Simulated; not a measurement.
# Tl2Br2F8, a composed functional: a self-consistent calculation at fixed positions

Program: an electronic-structure code (development build), plane waves with its own PAW datasets. The cell is a known structure type with other elements put in, at an estimated volume. It was generated, and needn't be a real material.

## Input

Lengths are in Å, energies in eV and positions fractional. Keys for the starting density, mixing and convergence are left out.

```yaml
crystal:
  lattice:
    - [0.0, 6.450003, 0.0]
    - [5.232492, 0.0, 0.0]
    - [2.616246, 3.225001, -5.822579]
  atoms:
    - { symbol: Tl, position: [0.21714, 0.21714, 0.56572] }
    - { symbol: Tl, position: [0.78286, 0.78286, 0.43428] }
    - { symbol: Br, position: [0.5, 0.0, 0.0] }
    - { symbol: Br, position: [0.0, 0.5, 0.0] }
    - { symbol: F, position: [0.34482, 0.84482, 0.31036] }
    - { symbol: F, position: [0.65518, 0.15518, 0.68964] }
    - { symbol: F, position: [0.30439, 0.611, 0.778] }
    - { symbol: F, position: [0.91761, 0.611, 0.778] }
    - { symbol: F, position: [0.69561, 0.389, 0.222] }
    - { symbol: F, position: [0.08239, 0.389, 0.222] }
    - { symbol: F, position: [0.7777, 0.0, 0.0] }
    - { symbol: F, position: [0.2223, 0.0, 0.0] }
kpoints:
  mp_grid: { grid: [3, 4, 3], shift: [0.0, 0.5, 0.5] }
magnetization:
  spin_polarized: false
scf:
  occupations: { method: fermi_dirac }
  lower_state_search: "off"
hamiltonian:
  pseudopotentials: { kind: paw }
  xc: { exchange: r2scan, correlation: pbe }
basis:
  ecutwfc: 500
```

## Result

- Free energy: -34967.4309 eV per cell, -2913.9526 eV per atom (its zero depends on the PAW datasets)
- Energy extrapolated to zero smearing: -34967.4309 eV per cell
- Valence electrons: 96
- k-points at the start of the run: 12
- Spin: not polarised

Electrons near each atom are the smooth valence density's integral over a sphere (radii in Å: Tl 1.40, Br 1.40, F 0.96). The spheres may overlap, only waves up to 11 Å⁻¹ are summed, and the values aren't ionic charges.

| Atom | Electrons |
|---|---|
| Tl 1 | 11.09 |
| Tl 2 | 11.09 |
| Br 3 | 7.54 |
| Br 4 | 7.58 |
| F 5 | 6.78 |
| F 6 | 6.78 |
| F 7 | 6.78 |
| F 8 | 6.78 |
| F 9 | 6.78 |
| F 10 | 6.78 |
| F 11 | 6.79 |
| F 12 | 6.79 |

Long-wave Fourier components of the smooth valence density, as its integral over the cell times exp(-iG·r), in electrons:

| h k l | d, Å | Re | Im |
|---|---|---|---|
| 0 0 1 | 5.823 | 4.03 | 0.00 |
| 1 0 1 | 5.642 | 6.20 | 0.00 |
| 1 0 0 | 5.642 | 6.20 | 0.00 |
| 0 1 0 | 4.773 | 4.33 | 0.00 |
| 0 1 1 | 4.773 | 4.33 | 0.00 |
| 1 1 1 | 4.064 | -8.70 | 0.00 |
| 1 -1 0 | 4.064 | -8.70 | 0.00 |
| 1 1 2 | 3.332 | -15.2 | 0.00 |
| 1 -1 1 | 3.332 | -15.2 | 0.00 |
| 1 1 0 | 3.332 | -15.2 | 0.00 |
| 1 -1 -1 | 3.332 | -15.2 | 0.00 |
| 1 0 2 | 3.326 | 0.33 | 0.00 |
| 1 0 -1 | 3.326 | 0.33 | 0.00 |
| 2 0 1 | 3.225 | 4.44 | 0.00 |

This state isn't known to be the ground state.
